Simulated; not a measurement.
# Ti2Ge2O6, LDA +U: a self-consistent calculation at fixed positions

Program: an electronic-structure code (development build), plane waves with its own PAW datasets. The cell is a known structure type with other elements put in, at an estimated volume. It was generated, and needn't be a real material.

## Input

Lengths are in Å, energies in eV and positions fractional. Keys for the starting density, mixing and convergence are left out.

```yaml
crystal:
  lattice:
    - [2.42189245, 4.19483961, 0.0]
    - [-2.42189245, 4.19483961, 0.0]
    - [-2.42189245, 1.39827657, 4.49405133]
  atoms:
    - { symbol: Ti, position: [0.359, 0.282, 0.077], spin: 1.0 }
    - { symbol: Ti, position: [0.641, 0.718, 0.923], spin: -1.0 }
    - { symbol: Ge, position: [0.15363, 0.69274, 0.46089] }
    - { symbol: Ge, position: [0.84637, 0.30726, 0.53911] }
    - { symbol: O, position: [0.5606, 0.2231, 0.7308] }
    - { symbol: O, position: [0.2163, 0.8298, 0.7308] }
    - { symbol: O, position: [0.9539, 0.4855, 0.7308] }
    - { symbol: O, position: [0.4394, 0.7769, 0.2692] }
    - { symbol: O, position: [0.7837, 0.1702, 0.2692] }
    - { symbol: O, position: [0.0461, 0.5145, 0.2692] }
kpoints:
  mp_grid: { grid: [5, 5, 4], shift: [0.0, 0.0, 0.5] }
magnetization:
  spin_polarized: true
scf:
  occupations: { method: fermi_dirac }
hamiltonian:
  pseudopotentials: { kind: paw }
  xc: lda
  hubbard:
    projectors: all-electron-ortho-atomic
    sites: [{ species: Ti, l: d, u_eff: 5.53 }]
basis:
  ecutwfc: 420
```

## Result

- Free energy: -16660.9003 eV per cell, -1666.0900 eV per atom (its zero depends on the PAW datasets)
- Energy extrapolated to zero smearing: -16660.9002 eV per cell
- Valence electrons: 88
- k-points at the start of the run: 50
- Spin: collinear
- Total spin moment of the cell: about 0.0 μB

Electrons near each atom are the smooth valence density's integral over a sphere (radii in Å: Ti 1.40, Ge 1.40, O 0.95). The spheres may overlap, only waves up to 11 Å⁻¹ are summed, and the values aren't ionic charges. The spin moments are the program's own, from other spheres that don't overlap.

| Atom | Electrons | Spin moment, μB |
|---|---|---|
| Ti 1 | 11.74 | 1.21 |
| Ti 2 | 11.74 | -1.21 |
| Ge 3 | 15.11 | 0.00 |
| Ge 4 | 15.11 | 0.00 |
| O 5 | 5.89 | 0.00 |
| O 6 | 5.89 | 0.00 |
| O 7 | 5.89 | 0.00 |
| O 8 | 5.89 | 0.00 |
| O 9 | 5.89 | 0.00 |
| O 10 | 5.89 | 0.00 |

Long-wave Fourier components of the smooth valence density, as its integral over the cell times exp(-iG·r), in electrons:

| h k l | d, Å | Re | Im |
|---|---|---|---|
| 0 0 1 | 4.494 | -9.27 | 0.00 |
| 0 1 1 | 4.005 | 3.68 | 0.00 |
| 1 0 0 | 4.005 | 3.68 | 0.00 |
| 1 1 0 | 4.005 | 3.68 | 0.00 |
| 1 0 -1 | 3.562 | -14.0 | 0.00 |
| 1 1 1 | 3.562 | -14.0 | 0.00 |
| 0 1 0 | 3.562 | -14.0 | 0.00 |
| 1 0 1 | 2.627 | -23.2 | 0.00 |
| 0 1 2 | 2.627 | -23.2 | 0.00 |
| 1 1 -1 | 2.627 | -23.2 | 0.00 |
| 1 -1 -1 | 2.422 | 18.1 | 0.00 |
| 2 1 0 | 2.422 | 18.1 | 0.00 |
| 1 2 1 | 2.422 | 18.1 | 0.00 |
| 1 1 2 | 2.268 | 3.98 | 0.00 |

This state isn't known to be the ground state.
